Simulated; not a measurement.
# B5Ni3Cu2, PBEsol: a self-consistent calculation at fixed positions

Program: an electronic-structure code (development build), plane waves with its own PAW datasets. The cell is a crystal's, with a point defect. It was generated, and needn't be a real material.

## Input

Lengths are in Å, energies in eV and positions fractional. Keys for the starting density, mixing and convergence are left out.

```yaml
crystal:
  lattice:
    - [3.587568, 4.034412, -0.00235]
    - [3.553839, -4.004574, -0.016404]
    - [0.008453, -0.005604, -3.218447]
  atoms:
    - { symbol: B, position: [0.368612, 0.067908, 0.420561] }
    - { symbol: B, position: [0.638426, 0.934132, 0.511309] }
    - { symbol: B, position: [0.05805, 0.403035, 0.498312] }
    - { symbol: B, position: [0.917673, 0.604832, 0.508891] }
    - { symbol: Ni, position: [0.014541, 0.015459, 0.537308] }
    - { symbol: B, position: [0.35403, 0.332711, 0.48877] }
    - { symbol: Ni, position: [0.22784, 0.194694, 0.988074] }
    - { symbol: Ni, position: [0.771429, 0.76621, 0.011662] }
    - { symbol: Cu, position: [0.270285, 0.689266, 0.013787] }
    - { symbol: Cu, position: [0.722865, 0.250314, 0.044968] }
kpoints:
  mp_grid: { grid: [4, 4, 6], shift: [0.5, 0.0, 0.0] }
magnetization:
  spin_polarized: false
scf:
  occupations: { method: fermi_dirac }
  lower_state_search: "off"
hamiltonian:
  pseudopotentials: { kind: paw }
  xc: pbesol
basis:
  ecutwfc: 420
```

## Result

- Free energy: -31349.5571 eV per cell, -3134.9557 eV per atom (its zero depends on the PAW datasets)
- Energy extrapolated to zero smearing: -31349.4929 eV per cell
- Valence electrons: 107
- k-points at the start of the run: 48
- Spin: not polarised

Electrons near each atom are the smooth valence density's integral over a sphere (radii in Å: B 1.15, Ni 1.38, Cu 1.40). The spheres may overlap, only waves up to 11 Å⁻¹ are summed, and the values aren't ionic charges.

| Atom | Electrons |
|---|---|
| B 1 | 3.98 |
| B 2 | 3.01 |
| B 3 | 3.62 |
| B 4 | 3.32 |
| Ni 5 | 18.85 |
| B 6 | 3.69 |
| Ni 7 | 19.36 |
| Ni 8 | 18.33 |
| Cu 9 | 18.46 |
| Cu 10 | 18.61 |

Long-wave Fourier components of the smooth valence density, as its integral over the cell times exp(-iG·r), in electrons:

| h k l | d, Å | Re | Im |
|---|---|---|---|
| 1 0 0 | 5.361 | 15.3 | -3.09 |
| 0 1 0 | 5.317 | 16.3 | -3.90 |
| 1 -1 0 | 4.019 | 14.2 | 1.06 |
| 1 1 0 | 3.571 | 10.3 | 1.87 |
| 0 0 1 | 3.218 | 36.2 | -2.90 |
| 1 0 1 | 2.761 | -8.91 | 5.63 |
| 0 1 1 | 2.761 | -12.6 | 5.70 |
| 1 0 -1 | 2.757 | -17.3 | -2.96 |
| 0 1 -1 | 2.746 | -10.5 | -0.74 |
| 2 0 0 | 2.681 | -37.4 | -2.08 |
| 0 2 0 | 2.658 | -31.6 | -16.7 |
| 1 -1 -1 | 2.517 | -10.7 | -6.18 |
| 2 -1 0 | 2.516 | 23.8 | -3.65 |
| 1 -1 1 | 2.508 | -11.5 | 8.96 |

This state isn't known to be the ground state.
